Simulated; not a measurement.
# KHSiGa, a composed functional: a self-consistent calculation at fixed positions

Program: an electronic-structure code (development build), plane waves with its own PAW datasets. The cell is a known structure type with other elements put in, at an estimated volume. It was generated, and needn't be a real material.

## Input

Lengths are in Å, energies in eV and positions fractional. Keys for the starting density, mixing and convergence are left out.

```yaml
crystal:
  lattice:
    - [4.271121, 0.0, 0.0]
    - [-2.13556, 3.698901, 0.0]
    - [0.0, 0.0, 5.233078]
  atoms:
    - { symbol: K, position: [0.0, 0.0, 0.0] }
    - { symbol: H, position: [0.6667, 0.3333, 0.8759] }
    - { symbol: Si, position: [0.3333, 0.6667, 0.4555] }
    - { symbol: Ga, position: [0.6667, 0.3333, 0.5423] }
kpoints:
  mp_grid: { grid: [5, 5, 4], shift: [0.0, 0.0, 0.0] }
magnetization:
  spin_polarized: false
scf:
  occupations: { method: fermi_dirac, width: 0.0226 }
  lower_state_search: "off"
hamiltonian:
  pseudopotentials: { kind: paw }
  xc: { exchange: r2scan, correlation: pbe }
basis:
  ecutwfc: 500
```

## Result

- Free energy: -5987.2295 eV per cell, -1496.8074 eV per atom (its zero depends on the PAW datasets)
- Energy extrapolated to zero smearing: -5987.2247 eV per cell
- Valence electrons: 27
- k-points at the start of the run: 33
- Spin: not polarised

Electrons near each atom are the smooth valence density's integral over a sphere (radii in Å: K 1.40, H 0.66, Si 1.40, Ga 1.40). The spheres may overlap, only waves up to 11 Å⁻¹ are summed, and the values aren't ionic charges.

| Atom | Electrons |
|---|---|
| K 1 | 7.87 |
| H 2 | 0.65 |
| Si 3 | 3.19 |
| Ga 4 | 12.15 |

Long-wave Fourier components of the smooth valence density, as its integral over the cell times exp(-iG·r), in electrons:

| h k l | d, Å | Re | Im |
|---|---|---|---|
| 0 0 1 | 5.233 | -5.72 | 2.86 |
| 0 1 0 | 3.699 | -0.39 | -7.93 |
| 1 0 0 | 3.699 | -0.39 | 7.93 |
| 1 -1 0 | 3.699 | -0.39 | -7.93 |
| 1 0 1 | 3.021 | 6.95 | -7.59 |
| 1 0 -1 | 3.021 | 12.5 | -4.96 |
| 0 1 1 | 3.021 | 12.5 | 4.96 |
| 0 1 -1 | 3.021 | 6.95 | 7.59 |
| 1 -1 1 | 3.021 | 12.5 | 4.96 |
| 1 -1 -1 | 3.021 | 6.96 | 7.59 |
| 0 0 2 | 2.616 | 12.2 | -3.17 |
| 0 1 2 | 2.136 | -2.68 | -3.78 |
| 0 1 -2 | 2.136 | 2.92 | -6.87 |
| 1 0 2 | 2.136 | 2.92 | 6.87 |

This state isn't known to be the ground state.
